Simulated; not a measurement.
# MoCl6K2, PBE: a self-consistent calculation at fixed positions

Program: an electronic-structure code (development build), plane waves with its own PAW datasets. The cell is strained, with displaced atoms. It was generated, and needn't be a real material.

## Input

Lengths are in Å, energies in eV and positions fractional. Keys for the starting density, mixing and convergence are left out.

```yaml
crystal:
  lattice:
    - [-0.014537, 4.807531, 4.81388]
    - [4.79526, -0.003603, 4.802946]
    - [4.809375, 4.810711, -0.017718]
  atoms:
    - { symbol: Mo, position: [0.996463, 0.996073, 0.003146] }
    - { symbol: Cl, position: [0.760568, 0.24285, 0.230216] }
    - { symbol: Cl, position: [0.231128, 0.763488, 0.237603] }
    - { symbol: Cl, position: [0.246265, 0.761707, 0.763486] }
    - { symbol: Cl, position: [0.763628, 0.232715, 0.773161] }
    - { symbol: Cl, position: [0.23383, 0.241601, 0.767544] }
    - { symbol: Cl, position: [0.76662, 0.767612, 0.231463] }
    - { symbol: K, position: [0.242264, 0.249498, 0.259357] }
    - { symbol: K, position: [0.750916, 0.749694, 0.749471] }
kpoints:
  mp_grid: { grid: [3, 3, 3], shift: [0.0, 0.5, 0.5] }
magnetization:
  spin_polarized: false
scf:
  occupations: { method: gaussian, width: 0.0321 }
  lower_state_search: "off"
hamiltonian:
  pseudopotentials: { kind: paw }
  xc: pbe
basis:
  ecutwfc: 420
```

## Result

- Free energy: -14519.9244 eV per cell, -1613.3249 eV per atom (its zero depends on the PAW datasets)
- Energy extrapolated to zero smearing: -14519.9183 eV per cell
- Valence electrons: 74
- k-points at the start of the run: 14
- Spin: not polarised

Electrons near each atom are the smooth valence density's integral over a sphere (radii in Å: Mo 1.40, Cl 1.28, K 1.40). The spheres may overlap, only waves up to 11 Å⁻¹ are summed, and the values aren't ionic charges.

| Atom | Electrons |
|---|---|
| Mo 1 | 13.18 |
| Cl 2 | 6.32 |
| Cl 3 | 6.33 |
| Cl 4 | 6.31 |
| Cl 5 | 6.34 |
| Cl 6 | 6.29 |
| Cl 7 | 6.35 |
| K 8 | 7.80 |
| K 9 | 7.80 |

Long-wave Fourier components of the smooth valence density, as its integral over the cell times exp(-iG·r), in electrons:

| h k l | d, Å | Re | Im |
|---|---|---|---|
| 0 0 1 | 5.571 | 14.7 | -0.20 |
| 1 0 0 | 5.566 | 14.6 | 0.23 |
| 0 1 0 | 5.549 | 14.1 | 0.22 |
| 1 1 1 | 5.543 | 14.9 | 0.21 |
| 1 1 0 | 4.817 | 8.04 | 0.42 |
| 1 0 1 | 4.811 | 8.11 | 0.30 |
| 0 1 1 | 4.809 | 7.97 | -0.17 |
| 1 0 -1 | 3.414 | 11.7 | 1.71 |
| 0 1 -1 | 3.406 | 11.8 | 0.34 |
| 2 1 1 | 3.402 | 11.7 | 0.47 |
| 1 -1 0 | 3.401 | 11.6 | 0.44 |
| 1 1 2 | 3.401 | 11.8 | -0.20 |
| 1 2 1 | 3.393 | 11.6 | 1.20 |
| 1 1 -1 | 2.910 | 7.28 | 0.63 |

This state isn't known to be the ground state.
